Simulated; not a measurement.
# Cl5Ga2, r2SCAN: a self-consistent calculation at fixed positions

Program: an electronic-structure code (development build), plane waves with its own PAW datasets. The cell is a crystal's, with a point defect. It was generated, and needn't be a real material.

## Input

Lengths are in Å, energies in eV and positions fractional. Keys for the starting density, mixing and convergence are left out.

```yaml
crystal:
  lattice:
    - [-0.009864, 7.047972, -0.023223]
    - [6.099002, -3.532582, 0.014415]
    - [-1.906054, 3.546061, -5.836023]
  atoms:
    - { symbol: Cl, position: [0.744678, 0.006064, 0.99916] }
    - { symbol: Cl, position: [0.267632, 0.002851, 0.990312] }
    - { symbol: Cl, position: [0.690938, 0.821603, 0.438385] }
    - { symbol: Cl, position: [0.178717, 0.54868, 0.186858] }
    - { symbol: Cl, position: [0.811854, 0.443531, 0.803878] }
    - { symbol: Ga, position: [0.339647, 0.90642, 0.226545] }
    - { symbol: Ga, position: [0.662672, 0.085984, 0.768405] }
kpoints:
  mp_grid: { grid: [3, 3, 3], shift: [0.0, 0.5, 0.0] }
magnetization:
  spin_polarized: false
scf:
  occupations: { method: fermi_dirac }
hamiltonian:
  pseudopotentials: { kind: paw }
  xc: r2scan
basis:
  ecutwfc: 500
```

## Result

- Free energy: -13005.3584 eV per cell, -1857.9083 eV per atom (its zero depends on the PAW datasets)
- Energy extrapolated to zero smearing: -13005.2969 eV per cell
- Valence electrons: 61
- k-points at the start of the run: 14
- Spin: not polarised

Electrons near each atom are the smooth valence density's integral over a sphere (radii in Å: Cl 1.28, Ga 1.40). The spheres may overlap, only waves up to 11 Å⁻¹ are summed, and the values aren't ionic charges.

| Atom | Electrons |
|---|---|
| Cl 1 | 6.22 |
| Cl 2 | 6.22 |
| Cl 3 | 6.22 |
| Cl 4 | 6.24 |
| Cl 5 | 6.24 |
| Ga 6 | 12.00 |
| Ga 7 | 12.31 |

Long-wave Fourier components of the smooth valence density, as its integral over the cell times exp(-iG·r), in electrons:

| h k l | d, Å | Re | Im |
|---|---|---|---|
| 0 0 1 | 5.823 | 13.3 | -1.72 |
| 0 1 0 | 5.792 | 22.0 | 5.15 |
| 1 -1 1 | 5.757 | -10.0 | -5.08 |
| 1 0 0 | 5.724 | -10.2 | 5.63 |
| 1 0 1 | 5.037 | -24.5 | -4.65 |
| 1 -1 0 | 5.018 | -24.4 | 4.59 |
| 0 1 -1 | 4.947 | -9.39 | -4.33 |
| 0 1 1 | 3.587 | 20.4 | -3.96 |
| 1 -1 2 | 3.544 | 22.8 | 4.83 |
| 2 -1 1 | 3.524 | 23.6 | 0.27 |
| 1 -2 1 | 3.524 | -6.13 | -0.38 |
| 1 0 -1 | 3.522 | 22.5 | -4.54 |
| 1 1 0 | 3.515 | -5.29 | 0.35 |
| 1 0 2 | 3.053 | -4.65 | 1.20 |

This state isn't known to be the ground state.
